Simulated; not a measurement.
# Hg4Cr8O16, PBEsol +U: a self-consistent calculation at fixed positions

Program: an electronic-structure code (development build), plane waves with its own PAW datasets. The cell is strained, with displaced atoms. It was generated, and needn't be a real material.

## Input

Lengths are in Å, energies in eV and positions fractional. Keys for the starting density, mixing and convergence are left out.

```yaml
crystal:
  lattice:
    - [-4.483742, 8.689067, 4.361724]
    - [4.32488, -0.061009, 4.32488]
    - [4.436345, 4.407072, -0.172474]
  atoms:
    - { symbol: Hg, position: [0.184223, 0.531988, 0.414151] }
    - { symbol: Hg, position: [0.674766, 0.023555, 0.425578] }
    - { symbol: Hg, position: [0.300356, 0.96605, 0.596485] }
    - { symbol: Hg, position: [0.817677, 0.439075, 0.644455] }
    - { symbol: Cr, position: [0.022321, 0.013215, 0.995846] }
    - { symbol: Cr, position: [0.491735, 0.48337, 0.039889] }
    - { symbol: Cr, position: [0.257185, 0.23771, 0.974438] }
    - { symbol: Cr, position: [0.754282, 0.754571, 0.058306] }
    - { symbol: Cr, position: [0.989984, 0.999677, 0.529298] }
    - { symbol: Cr, position: [0.510669, 0.503959, 0.485992] }
    - { symbol: Cr, position: [0.990248, 0.482536, 0.982459] }
    - { symbol: Cr, position: [0.520987, 0.001276, 0.989333] }
    - { symbol: O, position: [0.112972, 0.315382, 0.22983] }
    - { symbol: O, position: [0.619598, 0.83962, 0.289403] }
    - { symbol: O, position: [0.076682, 0.843668, 0.742534] }
    - { symbol: O, position: [0.595965, 0.353377, 0.773147] }
    - { symbol: O, position: [0.132393, 0.336348, 0.77623] }
    - { symbol: O, position: [0.635341, 0.88742, 0.794904] }
    - { symbol: O, position: [0.376799, 0.557337, 0.765655] }
    - { symbol: O, position: [0.883338, 0.177231, 0.759757] }
    - { symbol: O, position: [0.416134, 0.670903, 0.191511] }
    - { symbol: O, position: [0.907085, 0.17536, 0.208907] }
    - { symbol: O, position: [0.373436, 0.159001, 0.81456] }
    - { symbol: O, position: [0.902369, 0.700497, 0.71567] }
    - { symbol: O, position: [0.089014, 0.911812, 0.290734] }
    - { symbol: O, position: [0.637042, 0.48275, 0.185124] }
    - { symbol: O, position: [0.39225, 0.187414, 0.163274] }
    - { symbol: O, position: [0.893033, 0.657256, 0.227268] }
kpoints:
  mp_grid: { grid: [2, 4, 4], shift: [0.5, 0.5, 0.5] }
magnetization:
  spin_polarized: false
scf:
  occupations: { method: methfessel_paxton, width: 0.1984 }
  lower_state_search: "off"
hamiltonian:
  pseudopotentials: { kind: paw }
  xc: pbesol
  hubbard:
    projectors: all-electron-ortho-atomic
    sites: [{ species: Cr, l: d, u_eff: 4.32 }]
total_charge: 1
basis:
  ecutwfc: 420
```

## Result

- Free energy: -90396.5514 eV per cell, -3228.4483 eV per atom (its zero depends on the PAW datasets)
- Energy extrapolated to zero smearing: -90396.5536 eV per cell
- Valence electrons: 287
- k-points at the start of the run: 16
- Spin: not polarised

Electrons near each atom are the smooth valence density's integral over a sphere (radii in Å: Hg 1.40, Cr 1.40, O 0.95). The spheres may overlap, only waves up to 11 Å⁻¹ are summed, and the values aren't ionic charges.

| Atom | Electrons |
|---|---|
| Hg 1 | 18.69 |
| Hg 2 | 18.95 |
| Hg 3 | 18.43 |
| Hg 4 | 19.49 |
| Cr 5 | 13.57 |
| Cr 6 | 13.98 |
| Cr 7 | 14.71 |
| Cr 8 | 13.83 |
| Cr 9 | 14.81 |
| Cr 10 | 13.51 |
| Cr 11 | 13.86 |
| Cr 12 | 13.95 |
| O 13 | 5.58 |
| O 14 | 5.77 |
| O 15 | 5.73 |
| O 16 | 5.64 |
| O 17 | 5.78 |
| O 18 | 5.69 |
| O 19 | 5.57 |
| O 20 | 5.91 |
| O 21 | 5.68 |
| O 22 | 5.65 |
| O 23 | 5.77 |
| O 24 | 5.76 |
| O 25 | 5.62 |
| O 26 | 5.71 |
| O 27 | 5.68 |
| O 28 | 5.59 |

Eigenvalues of the Hubbard occupation matrices (for one spin):

- Cr 5 3d: 0.13 0.18 0.25 0.73 0.96
- Cr 6 3d: 0.14 0.24 0.30 0.58 0.96
- Cr 7 3d: 0.21 0.28 0.35 0.41 0.96
- Cr 8 3d: 0.16 0.23 0.27 0.63 0.96
- Cr 9 3d: 0.18 0.29 0.34 0.40 0.96
- Cr 10 3d: 0.09 0.18 0.23 0.80 0.97
- Cr 11 3d: 0.15 0.20 0.33 0.55 0.98
- Cr 12 3d: 0.14 0.18 0.30 0.69 0.94

Long-wave Fourier components of the smooth valence density, as its integral over the cell times exp(-iG·r), in electrons:

| h k l | d, Å | Re | Im |
|---|---|---|---|
| 1 0 0 | 10.184 | 3.09 | 1.98 |
| 1 0 1 | 5.380 | -2.06 | 8.40 |
| 0 1 0 | 5.308 | 0.81 | -7.01 |
| 0 1 1 | 5.255 | 9.09 | -7.66 |
| 0 0 1 | 5.237 | 4.70 | 6.03 |
| 2 0 0 | 5.092 | 16.8 | -5.17 |
| 1 -1 0 | 5.065 | 22.6 | 1.71 |
| 1 1 1 | 4.972 | -16.4 | -3.02 |
| 1 -1 -1 | 4.417 | -0.18 | 8.22 |
| 1 1 0 | 4.415 | -12.3 | -2.37 |
| 2 0 1 | 4.389 | 6.75 | 3.31 |
| 1 0 -1 | 4.165 | -8.88 | -8.18 |
| 2 -1 0 | 4.024 | -7.74 | -11.7 |
| 2 1 1 | 3.953 | -1.94 | -4.77 |

A later search on this cell and these settings reached a lower state, so the state above isn't the ground state.
